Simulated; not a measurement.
# K2NiO2, RPBE: a self-consistent calculation at fixed positions

Program: an electronic-structure code (development build), plane waves with its own PAW datasets. The cell matches entry 1530497 of the Crystallography Open Database, at 0.976 times its volume per atom.

## Input

Lengths are in Å, energies in eV and positions fractional. Keys for the starting density, mixing and convergence are left out.

```yaml
crystal:
  lattice:
    - [-1.960608, 1.960608, 6.36790876]
    - [1.960608, -1.960608, 6.36790876]
    - [1.960608, 1.960608, -6.36790876]
  atoms:
    - { symbol: K, position: [0.6574, 0.6574, 0.0] }
    - { symbol: K, position: [0.3426, 0.3426, 0.0] }
    - { symbol: Ni, position: [0.0, 0.0, 0.0] }
    - { symbol: O, position: [0.8686, 0.8686, 0.0] }
    - { symbol: O, position: [0.1314, 0.1314, 0.0] }
kpoints:
  mp_grid: { grid: [5, 5, 6], shift: [0.5, 0.5, 0.0] }
magnetization:
  spin_polarized: false
scf:
  occupations: { method: cold, width: 0.1703 }
  lower_state_search: "off"
hamiltonian:
  pseudopotentials: { kind: paw }
  xc: rpbe
basis:
  ecutwfc: 420
```

## Result

- Free energy: -10067.4190 eV per cell, -2013.4838 eV per atom (its zero depends on the PAW datasets)
- Energy extrapolated to zero smearing: -10067.3952 eV per cell
- Valence electrons: 48
- k-points at the start of the run: 48
- Spin: not polarised

Electrons near each atom are the smooth valence density's integral over a sphere (radii in Å: K 1.40, Ni 1.38, O 0.95). The spheres may overlap, only waves up to 11 Å⁻¹ are summed, and the values aren't ionic charges.

| Atom | Electrons |
|---|---|
| K 1 | 7.88 |
| K 2 | 7.88 |
| Ni 3 | 18.82 |
| O 4 | 5.67 |
| O 5 | 5.67 |

Long-wave Fourier components of the smooth valence density, as its integral over the cell times exp(-iG·r), in electrons:

| h k l | d, Å | Re | Im |
|---|---|---|---|
| 1 1 -1 | 6.368 | 9.79 | 0.00 |
| 0 1 0 | 3.748 | 15.1 | 0.00 |
| 0 1 -1 | 3.748 | 15.1 | 0.00 |
| 1 0 0 | 3.748 | 15.1 | 0.00 |
| 1 0 -1 | 3.748 | 15.1 | 0.00 |
| 2 2 -2 | 3.184 | -2.72 | 0.00 |
| 1 2 -1 | 2.881 | 15.9 | 0.00 |
| 1 2 -2 | 2.881 | 15.9 | 0.00 |
| 2 1 -1 | 2.881 | 15.9 | 0.00 |
| 2 1 -2 | 2.881 | 15.9 | 0.00 |
| 1 -1 0 | 2.773 | 30.8 | 0.00 |
| 0 0 1 | 2.773 | 30.8 | 0.00 |
| 0 2 -1 | 2.542 | 8.18 | 0.00 |
| 1 1 0 | 2.542 | 8.18 | 0.00 |

This state isn't known to be the ground state.
